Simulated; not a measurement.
# Ti2Cr2As2, PBE: a self-consistent calculation at fixed positions

Program: an electronic-structure code (development build), plane waves with its own PAW datasets. The cell is a known structure type with other elements put in, at an estimated volume. It was generated, and needn't be a real material.

## Input

Lengths are in Å, energies in eV and positions fractional. Keys for the starting density, mixing and convergence are left out.

```yaml
crystal:
  lattice:
    - [3.69958852, 0.0, 0.0]
    - [0.0, 3.69958852, 0.0]
    - [0.0, 0.0, 6.44396346]
  atoms:
    - { symbol: Ti, position: [0.0, 0.5, 0.351] }
    - { symbol: Ti, position: [0.5, 0.0, 0.649] }
    - { symbol: Cr, position: [0.0, 0.0, 0.0] }
    - { symbol: Cr, position: [0.5, 0.5, 0.0] }
    - { symbol: As, position: [0.0, 0.5, 0.727] }
    - { symbol: As, position: [0.5, 0.0, 0.273] }
kpoints:
  mp_grid: { grid: [5, 5, 3], shift: [0.5, 0.5, 0.5] }
magnetization:
  spin_polarized: false
scf:
  occupations: { method: fermi_dirac, width: 0.0246 }
hamiltonian:
  pseudopotentials: { kind: paw }
  xc: pbe
basis:
  ecutwfc: 420
```

## Result

- Free energy: -21469.9867 eV per cell, -3578.3311 eV per atom (its zero depends on the PAW datasets)
- Energy extrapolated to zero smearing: -21469.9801 eV per cell
- Valence electrons: 82
- k-points at the start of the run: 12
- Spin: not polarised

Electrons near each atom are the smooth valence density's integral over a sphere (radii in Å: Ti 1.40, Cr 1.40, As 1.40). The spheres may overlap, only waves up to 11 Å⁻¹ are summed, and the values aren't ionic charges.

| Atom | Electrons |
|---|---|
| Ti 1 | 11.06 |
| Ti 2 | 11.06 |
| Cr 3 | 13.67 |
| Cr 4 | 13.67 |
| As 5 | 14.58 |
| As 6 | 14.58 |

Long-wave Fourier components of the smooth valence density, as its integral over the cell times exp(-iG·r), in electrons:

| h k l | d, Å | Re | Im |
|---|---|---|---|
| 0 0 1 | 6.444 | 8.94 | 0.00 |
| 0 0 2 | 3.222 | -5.02 | 0.00 |
| 0 1 1 | 3.208 | 0.00 | -8.35 |
| 0 1 -1 | 3.208 | 0.00 | 8.35 |
| 1 0 1 | 3.208 | 0.00 | 8.35 |
| 1 0 -1 | 3.208 | 0.00 | -8.35 |
| 1 1 0 | 2.616 | -14.3 | 0.00 |
| 1 -1 0 | 2.616 | -14.3 | 0.00 |
| 0 1 2 | 2.430 | 0.00 | -6.46 |
| 0 1 -2 | 2.430 | 0.00 | 6.46 |
| 1 0 2 | 2.430 | 0.00 | 6.46 |
| 1 0 -2 | 2.430 | 0.00 | -6.46 |
| 1 1 1 | 2.424 | 25.5 | 0.00 |
| 1 1 -1 | 2.424 | 25.5 | 0.00 |

This state isn't known to be the ground state.
